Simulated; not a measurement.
# TiPd3, HSE06: a self-consistent calculation at fixed positions

Program: an electronic-structure code (development build), plane waves with its own PAW datasets. The cell is a known structure type with other elements put in, at an estimated volume. It was generated, and needn't be a real material.

## Input

Lengths are in Å, energies in eV and positions fractional. Keys for the starting density, mixing and convergence are left out.

```yaml
crystal:
  lattice:
    - [3.889068, 0.0, 0.0]
    - [0.0, 3.889068, 0.0]
    - [0.0, 0.0, 3.889068]
  atoms:
    - { symbol: Ti, position: [0.0, 0.0, 0.0] }
    - { symbol: Pd, position: [0.0, 0.5, 0.5] }
    - { symbol: Pd, position: [0.5, 0.0, 0.5] }
    - { symbol: Pd, position: [0.5, 0.5, 0.0] }
kpoints:
  mp_grid: { grid: [3, 3, 3], shift: [0, 0, 0] }
magnetization:
  spin_polarized: false
scf:
  occupations: { method: fermi_dirac }
hamiltonian:
  pseudopotentials: { kind: paw }
  xc: hse06
basis:
  ecutwfc: 420
```

## Result

The hybrid ran on the mesh above. Its free energy and density were then corrected to a 5×5×5 mesh, by adding the change that a PBE run showed between the two meshes.

- Free energy: -23427.7613 eV per cell, -5856.9403 eV per atom (its zero depends on the PAW datasets)
- Valence electrons: 66
- k-points at the start of the run: 4
- Spin: not polarised

Electrons near each atom are the smooth valence density's integral over a sphere (radii in Å: Ti 1.40, Pd 1.40). The spheres may overlap, only waves up to 11 Å⁻¹ are summed, and the values aren't ionic charges.

| Atom | Electrons |
|---|---|
| Ti 1 | 10.78 |
| Pd 2 | 17.53 |
| Pd 3 | 17.53 |
| Pd 4 | 17.53 |

Long-wave Fourier components of the smooth valence density, as its integral over the cell times exp(-iG·r), in electrons:

| h k l | d, Å | Re | Im |
|---|---|---|---|
| 0 0 1 | 3.889 | -5.26 | 0.00 |
| 0 1 0 | 3.889 | -5.26 | 0.00 |
| 1 0 0 | 3.889 | -5.26 | 0.00 |
| 0 1 1 | 2.750 | -4.20 | 0.00 |
| 0 1 -1 | 2.750 | -4.20 | 0.00 |
| 1 0 1 | 2.750 | -4.20 | 0.00 |
| 1 0 -1 | 2.750 | -4.20 | 0.00 |
| 1 1 0 | 2.750 | -4.20 | 0.00 |
| 1 -1 0 | 2.750 | -4.20 | 0.00 |
| 1 1 1 | 2.245 | 31.4 | 0.00 |
| 1 1 -1 | 2.245 | 31.4 | 0.00 |
| 1 -1 1 | 2.245 | 31.4 | 0.00 |
| 1 -1 -1 | 2.245 | 31.4 | 0.00 |
| 0 0 2 | 1.944 | 25.8 | 0.00 |

This state isn't known to be the ground state.
